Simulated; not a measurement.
# C3H8, a composed functional: a self-consistent calculation at fixed positions

Program: an electronic-structure code (development build), plane waves with its own PAW datasets. The system is an isolated atom, molecule or cluster in a periodic box.

## Input

Lengths are in Å, energies in eV and positions fractional. Keys for the starting density, mixing and convergence are left out.

```yaml
crystal:
  lattice:
    - [11.280482, 0.0, 0.0]
    - [0.0, 12.789758, 0.0]
    - [0.0, 0.0, 11.701334]
  atoms:
    - { symbol: C, position: [0.483117077, 0.587800144, 0.543227279] }
    - { symbol: C, position: [0.51947102, 0.505640125, 0.453733102] }
    - { symbol: C, position: [0.480002865, 0.398240022, 0.493807258] }
    - { symbol: H, position: [0.504762734, 0.560409499, 0.627019493] }
    - { symbol: H, position: [0.531051207, 0.658760583, 0.526636587] }
    - { symbol: H, position: [0.391421096, 0.600710702, 0.538308892] }
    - { symbol: H, position: [0.613104318, 0.509369432, 0.443822193] }
    - { symbol: H, position: [0.474479513, 0.524900471, 0.372980507] }
    - { symbol: H, position: [0.526493984, 0.341239417, 0.446018557] }
    - { symbol: H, position: [0.386895682, 0.391884637, 0.478756677] }
    - { symbol: H, position: [0.499915914, 0.391119804, 0.582777265] }
kpoints:
  mp_grid: { grid: [1, 1, 1], shift: [0.0, 0.0, 0.0] }
magnetization:
  spin_polarized: false
scf:
  occupations: { method: fixed }
  lower_state_search: "off"
hamiltonian:
  pseudopotentials: { kind: paw }
  xc: { exchange: rpbe, correlation: pbe }
basis:
  ecutwfc: 420
```

## Result

- Free energy: -886.8797 eV per cell, -80.6254 eV per atom (its zero depends on the PAW datasets)
- Valence electrons: 20
- k-points at the start of the run: 1
- Spin: not polarised

Electrons near each atom are the smooth valence density's integral over a sphere (radii in Å: C 1.06, H 0.66). The spheres may overlap, only waves up to 11 Å⁻¹ are summed, and the values aren't ionic charges.

| Atom | Electrons |
|---|---|
| C 1 | 4.71 |
| C 2 | 4.68 |
| C 3 | 4.74 |
| H 4 | 0.91 |
| H 5 | 0.91 |
| H 6 | 0.94 |
| H 7 | 0.93 |
| H 8 | 0.88 |
| H 9 | 0.93 |
| H 10 | 0.91 |
| H 11 | 0.91 |

Long-wave Fourier components of the smooth valence density, as its integral over the cell times exp(-iG·r), in electrons:

| h k l | d, Å | Re | Im |
|---|---|---|---|
| 0 1 0 | 12.790 | -16.5 | -0.22 |
| 0 0 1 | 11.701 | -18.2 | -0.12 |
| 1 0 0 | 11.280 | -18.5 | -0.82 |
| 0 1 1 | 8.633 | 13.9 | 0.69 |
| 0 1 -1 | 8.633 | 16.0 | 0.01 |
| 1 1 0 | 8.460 | 15.1 | 0.74 |
| 1 -1 0 | 8.460 | 15.4 | 0.33 |
| 1 0 1 | 8.121 | 17.2 | 0.84 |
| 1 0 -1 | 8.121 | 16.4 | 0.73 |
| 1 1 1 | 6.856 | -13.0 | -0.98 |
| 1 1 -1 | 6.856 | -14.2 | -0.71 |
| 1 -1 1 | 6.856 | -15.3 | -0.57 |
| 1 -1 -1 | 6.856 | -12.7 | 0.20 |
| 0 2 0 | 6.395 | 8.46 | -0.14 |

This state isn't known to be the ground state.
